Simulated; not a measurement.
# F6AgSn, PBE: a self-consistent calculation at fixed positions

Program: an electronic-structure code (development build), plane waves with its own PAW datasets. The cell is strained, with displaced atoms. It was generated, and needn't be a real material.

## Input

Lengths are in Å, energies in eV and positions fractional. Keys for the starting density, mixing and convergence are left out.

```yaml
crystal:
  lattice:
    - [5.219931, -0.192458, -0.062294]
    - [-2.707065, 4.826194, -0.038122]
    - [0.11171, -2.897995, 5.023125]
  atoms:
    - { symbol: F, position: [0.226131, 0.850784, 0.738945] }
    - { symbol: F, position: [0.773372, 0.150131, 0.270852] }
    - { symbol: F, position: [0.563471, 0.412115, 0.702759] }
    - { symbol: F, position: [0.438229, 0.568424, 0.278039] }
    - { symbol: F, position: [0.859753, 0.129513, 0.725485] }
    - { symbol: F, position: [0.130874, 0.871638, 0.245113] }
    - { symbol: Ag, position: [0.008619, 0.020932, 0.021602] }
    - { symbol: Sn, position: [0.495699, 0.007698, 0.482528] }
kpoints:
  mp_grid: { grid: [4, 5, 4], shift: [0.0, 0.0, 0.5] }
magnetization:
  spin_polarized: false
scf:
  occupations: { method: fermi_dirac }
  lower_state_search: "off"
hamiltonian:
  pseudopotentials: { kind: paw }
  xc: pbe
basis:
  ecutwfc: 420
```

## Result

- Free energy: -18463.1301 eV per cell, -2307.8913 eV per atom (its zero depends on the PAW datasets)
- Energy extrapolated to zero smearing: -18463.0651 eV per cell
- Valence electrons: 75
- k-points at the start of the run: 40
- Spin: not polarised

Electrons near each atom are the smooth valence density's integral over a sphere (radii in Å: F 0.96, Ag 1.40, Sn 1.40). The spheres may overlap, only waves up to 11 Å⁻¹ are summed, and the values aren't ionic charges.

| Atom | Electrons |
|---|---|
| F 1 | 6.66 |
| F 2 | 6.76 |
| F 3 | 6.76 |
| F 4 | 6.69 |
| F 5 | 6.69 |
| F 6 | 6.74 |
| Ag 7 | 17.93 |
| Sn 8 | 12.96 |

Long-wave Fourier components of the smooth valence density, as its integral over the cell times exp(-iG·r), in electrons:

| h k l | d, Å | Re | Im |
|---|---|---|---|
| 0 0 1 | 4.980 | -0.06 | -3.45 |
| 1 -1 0 | 4.491 | 3.00 | -0.17 |
| 0 1 -1 | 4.455 | 1.76 | 2.82 |
| 1 0 0 | 4.290 | 3.53 | -0.77 |
| 0 1 0 | 4.058 | 29.1 | -3.12 |
| 1 -1 1 | 3.930 | 28.7 | -0.94 |
| 1 0 -1 | 3.803 | 27.2 | -1.03 |
| 1 -1 -1 | 2.948 | 14.2 | 2.72 |
| 1 0 1 | 2.885 | 19.9 | -2.66 |
| 0 1 -2 | 2.879 | 16.1 | -0.27 |
| 1 -2 1 | 2.765 | 3.05 | 2.50 |
| 1 1 -1 | 2.629 | 11.3 | -1.65 |
| 2 -1 0 | 2.608 | -0.63 | 0.63 |
| 0 1 1 | 2.567 | 8.45 | -1.69 |

This state isn't known to be the ground state.
